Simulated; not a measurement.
# Lu2As2Mg2, PBE: a self-consistent calculation at fixed positions

Program: an electronic-structure code (development build), plane waves with its own PAW datasets. The cell is a known structure type with other elements put in, at an estimated volume. It was generated, and needn't be a real material.

## Input

Lengths are in Å, energies in eV and positions fractional. Keys for the starting density, mixing and convergence are left out.

```yaml
crystal:
  lattice:
    - [4.178652, 0.0, 0.0]
    - [0.0, 4.178652, 0.0]
    - [0.0, 0.0, 6.58077]
  atoms:
    - { symbol: Lu, position: [0.0, 0.0, 0.0] }
    - { symbol: Lu, position: [0.5, 0.5, 0.0] }
    - { symbol: As, position: [0.5, 0.0, 0.665] }
    - { symbol: As, position: [0.0, 0.5, 0.335] }
    - { symbol: Mg, position: [0.5, 0.0, 0.25] }
    - { symbol: Mg, position: [0.0, 0.5, 0.75] }
kpoints:
  mp_grid: { grid: [4, 4, 3], shift: [0.5, 0.5, 0.5] }
magnetization:
  spin_polarized: false
scf:
  occupations: { method: methfessel_paxton, width: 0.0227 }
  lower_state_search: "off"
hamiltonian:
  pseudopotentials: { kind: paw }
  xc: pbe
basis:
  ecutwfc: 420
```

## Result

- Free energy: -43023.4658 eV per cell, -7170.5776 eV per atom (its zero depends on the PAW datasets)
- Energy extrapolated to zero smearing: -43023.4653 eV per cell
- Valence electrons: 100
- k-points at the start of the run: 6
- Spin: not polarised

Electrons near each atom are the smooth valence density's integral over a sphere (radii in Å: Lu 1.40, As 1.40, Mg 1.40). The spheres may overlap, only waves up to 11 Å⁻¹ are summed, and the values aren't ionic charges.

| Atom | Electrons |
|---|---|
| Lu 1 | 23.37 |
| Lu 2 | 23.37 |
| As 3 | 14.02 |
| As 4 | 14.02 |
| Mg 5 | 9.38 |
| Mg 6 | 9.38 |

Long-wave Fourier components of the smooth valence density, as its integral over the cell times exp(-iG·r), in electrons:

| h k l | d, Å | Re | Im |
|---|---|---|---|
| 0 0 1 | 6.581 | 31.7 | 0.00 |
| 0 1 1 | 3.528 | 0.00 | 3.89 |
| 0 1 -1 | 3.528 | 0.00 | -3.89 |
| 1 0 1 | 3.528 | 0.00 | -3.89 |
| 1 0 -1 | 3.528 | 0.00 | 3.89 |
| 0 0 2 | 3.290 | 11.3 | 0.00 |
| 1 1 1 | 2.696 | 41.5 | 0.00 |
| 1 1 -1 | 2.696 | 41.5 | 0.00 |
| 1 -1 1 | 2.696 | 41.5 | 0.00 |
| 1 -1 -1 | 2.696 | 41.5 | 0.00 |
| 0 1 2 | 2.585 | 0.00 | -15.9 |
| 0 1 -2 | 2.585 | 0.00 | 15.9 |
| 1 0 2 | 2.585 | 0.00 | 15.9 |
| 1 0 -2 | 2.585 | 0.00 | -15.9 |

This state isn't known to be the ground state.
